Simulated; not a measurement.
# Ta5Sb4, r2SCAN: a self-consistent calculation at fixed positions

Program: an electronic-structure code (development build), plane waves with its own PAW datasets. The cell is a known structure type with other elements put in, at an estimated volume. It was generated, and needn't be a real material.

## Input

Lengths are in Å, energies in eV and positions fractional. Keys for the starting density, mixing and convergence are left out.

```yaml
crystal:
  lattice:
    - [0.0, 0.0, 3.623734]
    - [5.176045, -5.176045, 1.811867]
    - [5.176045, 5.176045, -1.811867]
  atoms:
    - { symbol: Ta, position: [0.0, 0.0, 0.0] }
    - { symbol: Sb, position: [0.284, 0.7678, 0.3358] }
    - { symbol: Sb, position: [0.0518, 0.6642, 0.7678] }
    - { symbol: Sb, position: [0.716, 0.2322, 0.6642] }
    - { symbol: Sb, position: [0.9482, 0.3358, 0.2322] }
    - { symbol: Ta, position: [0.3682, 0.9368, 0.6732] }
    - { symbol: Ta, position: [0.305, 0.3268, 0.9368] }
    - { symbol: Ta, position: [0.6318, 0.0632, 0.3268] }
    - { symbol: Ta, position: [0.695, 0.6732, 0.0632] }
kpoints:
  mp_grid: { grid: [5, 3, 3], shift: [0.5, 0.5, 0.5] }
magnetization:
  spin_polarized: false
scf:
  occupations: { method: fermi_dirac, width: 0.0312 }
  lower_state_search: "off"
hamiltonian:
  pseudopotentials: { kind: paw }
  xc: r2scan
basis:
  ecutwfc: 500
```

## Result

- Free energy: -75719.6188 eV per cell, -8413.2910 eV per atom (its zero depends on the PAW datasets)
- Energy extrapolated to zero smearing: -75719.6098 eV per cell
- Valence electrons: 125
- k-points at the start of the run: 23
- Spin: not polarised

Electrons near each atom are the smooth valence density's integral over a sphere (radii in Å: Ta 1.40, Sb 1.40). The spheres may overlap, only waves up to 11 Å⁻¹ are summed, and the values aren't ionic charges.

| Atom | Electrons |
|---|---|
| Ta 1 | 11.13 |
| Sb 2 | 13.40 |
| Sb 3 | 13.40 |
| Sb 4 | 13.40 |
| Sb 5 | 13.40 |
| Ta 6 | 11.20 |
| Ta 7 | 11.20 |
| Ta 8 | 11.20 |
| Ta 9 | 11.20 |

Long-wave Fourier components of the smooth valence density, as its integral over the cell times exp(-iG·r), in electrons:

| h k l | d, Å | Re | Im |
|---|---|---|---|
| 0 0 1 | 7.320 | 11.1 | 0.00 |
| 0 1 0 | 7.320 | 11.1 | 0.00 |
| 0 1 1 | 5.176 | -9.95 | 0.00 |
| 0 1 -1 | 5.176 | -9.95 | 0.00 |
| 0 0 2 | 3.660 | -19.6 | 0.00 |
| 0 2 0 | 3.660 | -19.6 | 0.00 |
| 1 0 0 | 3.420 | 6.59 | 0.00 |
| 1 0 -1 | 3.420 | 6.60 | 0.00 |
| 1 1 0 | 3.420 | 6.59 | 0.00 |
| 1 1 -1 | 3.420 | 6.60 | 0.00 |
| 0 1 2 | 3.274 | -3.02 | 0.00 |
| 0 1 -2 | 3.274 | 10.1 | 0.00 |
| 0 2 1 | 3.274 | 10.1 | 0.00 |
| 0 2 -1 | 3.274 | -3.02 | 0.00 |

This state isn't known to be the ground state.
